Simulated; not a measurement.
# CsRu2Si2, r2SCANh: a self-consistent calculation at fixed positions

Program: an electronic-structure code (development build), plane waves with its own PAW datasets. The cell is a known structure type with other elements put in, then strained and with its atoms displaced. It was generated, and needn't be a real material.

## Input

Lengths are in Å, energies in eV and positions fractional. Keys for the starting density, mixing and convergence are left out.

```yaml
crystal:
  lattice:
    - [0.00933, 3.908769, 0.010323]
    - [3.9355, 0.00933, 0.102249]
    - [1.786194, 1.940248, -7.001916]
  atoms:
    - { symbol: Cs, position: [0.078623, 0.95899, 0.996605], spin: 0.0 }
    - { symbol: Ru, position: [0.765841, 0.154828, 0.537023], spin: 2.0 }
    - { symbol: Ru, position: [0.245178, 0.723427, 0.509401], spin: 2.0 }
    - { symbol: Si, position: [0.462132, 0.3647, 0.277085], spin: 0.0 }
    - { symbol: Si, position: [0.684665, 0.645987, 0.71555], spin: 0.0 }
kpoints:
  mp_grid: { grid: [5, 5, 3], shift: [0, 0, 0] }
magnetization:
  spin_polarized: true
scf:
  occupations: { method: cold, width: 0.0472 }
hamiltonian:
  pseudopotentials: { kind: paw }
  xc: r2scanh
basis:
  ecutwfc: 500
```

## Result

- Free energy: -18742.4988 eV per cell, -3748.4998 eV per atom (its zero depends on the PAW datasets)
- Energy extrapolated to zero smearing: -18742.4989 eV per cell
- Valence electrons: 49
- k-points at the start of the run: 38
- Spin: collinear
- Total spin moment of the cell: about 1.8 μB

Electrons near each atom are the smooth valence density's integral over a sphere (radii in Å: Cs 1.40, Ru 1.40, Si 1.40). The spheres may overlap, only waves up to 11 Å⁻¹ are summed, and the values aren't ionic charges. The spin moments are the program's own, from other spheres that don't overlap.

| Atom | Electrons | Spin moment, μB |
|---|---|---|
| Cs 1 | 6.76 | -0.01 |
| Ru 2 | 15.37 | 0.79 |
| Ru 3 | 15.26 | 0.95 |
| Si 4 | 3.23 | -0.09 |
| Si 5 | 3.95 | -0.03 |

Long-wave Fourier components of the smooth valence density, as its integral over the cell times exp(-iG·r), in electrons:

| h k l | d, Å | Re | Im |
|---|---|---|---|
| 0 0 1 | 7.051 | -22.6 | 4.33 |
| 0 1 0 | 3.839 | 6.64 | 3.07 |
| 1 0 0 | 3.772 | 2.86 | -0.87 |
| 1 0 1 | 3.762 | -1.14 | -0.62 |
| 0 1 1 | 3.737 | -0.98 | 0.51 |
| 0 0 2 | 3.526 | 21.7 | -6.27 |
| 0 1 -1 | 3.096 | -0.06 | -2.43 |
| 1 0 -1 | 3.013 | 4.47 | -2.22 |
| 1 0 2 | 2.998 | 8.79 | -3.52 |
| 0 1 2 | 2.941 | 5.22 | 0.90 |
| 1 1 1 | 2.778 | -13.6 | -5.02 |
| 1 -1 0 | 2.766 | -12.3 | 4.60 |
| 1 1 0 | 2.621 | 17.7 | 5.25 |
| 1 -1 1 | 2.604 | 14.3 | -9.58 |

This state isn't known to be the ground state.
